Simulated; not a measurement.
# Cu2Ga2Se4, PBEsol +U with spin-orbit coupling: a self-consistent calculation at fixed positions

Program: an electronic-structure code (development build), plane waves with its own PAW datasets. The cell is a known structure type with other elements put in, then strained and with its atoms displaced. It was generated, and needn't be a real material.

## Input

Lengths are in Å, energies in eV and positions fractional. Keys for the starting density, mixing and convergence are left out.

```yaml
crystal:
  lattice:
    - [-0.005349, 5.580372, 0.082355]
    - [5.59012, -0.005349, -0.065715]
    - [2.856737, 2.706865, -5.668809]
  atoms:
    - { symbol: Cu, position: [0.968516, 0.967441, 0.032691], spin: 1, spin_axis: [0.41396, 0.39224, -0.82145] }
    - { symbol: Cu, position: [0.739134, 0.239877, 0.503348], spin: 1, spin_axis: [0.41396, 0.39224, -0.82145] }
    - { symbol: Ga, position: [0.523371, 0.508818, 0.978457] }
    - { symbol: Ga, position: [0.257983, 0.759744, 0.476956] }
    - { symbol: Se, position: [0.374811, 0.416245, 0.733379] }
    - { symbol: Se, position: [0.604346, 0.140166, 0.257752] }
    - { symbol: Se, position: [0.883236, 0.884852, 0.740132] }
    - { symbol: Se, position: [0.1507, 0.641019, 0.244513] }
kpoints:
  mp_grid: { grid: [4, 4, 3], shift: [0.5, 0.5, 0.5] }
magnetization:
  noncollinear: true
  spin_orbit: true
scf:
  occupations: { method: fermi_dirac }
hamiltonian:
  pseudopotentials: { kind: paw_fr }
  xc: pbesol
  hubbard:
    projectors: all-electron-ortho-atomic
    sites: [{ species: Cu, l: d, u_eff: 4.92 }]
basis:
  ecutwfc: 420
```

## Result

- Free energy: -42364.4960 eV per cell, -5295.5620 eV per atom (its zero depends on the PAW datasets)
- Energy extrapolated to zero smearing: -42364.4960 eV per cell
- Valence electrons: 128
- k-points at the start of the run: 48
- Spin: spinor wavefunctions, with every site's spin moment under 0.01 μB

Electrons near each atom are the smooth valence density's integral over a sphere (radii in Å: Cu 1.40, Ga 1.40, Se 1.40). The spheres may overlap, only waves up to 11 Å⁻¹ are summed, and the values aren't ionic charges.

| Atom | Electrons |
|---|---|
| Cu 1 | 18.52 |
| Cu 2 | 18.56 |
| Ga 3 | 12.18 |
| Ga 4 | 12.38 |
| Se 5 | 15.13 |
| Se 6 | 15.20 |
| Se 7 | 15.14 |
| Se 8 | 15.20 |

Eigenvalues of the Hubbard occupation matrices (spin and orbital together):

- Cu 1 3d: 0.99 0.99 0.99 0.99 0.99 0.99 0.99 0.99 0.99 0.99
- Cu 2 3d: 0.98 0.98 0.99 0.99 0.99 0.99 0.99 0.99 0.99 0.99

Long-wave Fourier components of the smooth valence density, as its integral over the cell times exp(-iG·r), in electrons:

| h k l | d, Å | Re | Im |
|---|---|---|---|
| 0 0 1 | 5.674 | -2.91 | -3.36 |
| 1 0 0 | 5.065 | 1.77 | 7.70 |
| 0 1 1 | 5.060 | 4.03 | 4.64 |
| 0 1 0 | 4.969 | 5.96 | 0.29 |
| 1 0 1 | 4.950 | 4.74 | -3.09 |
| 1 -1 0 | 3.951 | -0.12 | 0.10 |
| 1 1 1 | 3.946 | -0.40 | -0.11 |
| 1 -1 -1 | 3.300 | 51.9 | -45.5 |
| 1 1 0 | 3.246 | 54.1 | 49.8 |
| 1 1 2 | 3.233 | 45.3 | -41.8 |
| 1 -1 1 | 3.188 | 41.6 | 42.7 |
| 1 0 -1 | 3.174 | 10.9 | -0.43 |
| 0 1 2 | 3.167 | 6.15 | -10.8 |
| 0 1 -1 | 3.100 | 3.18 | 15.6 |

This state isn't known to be the ground state.
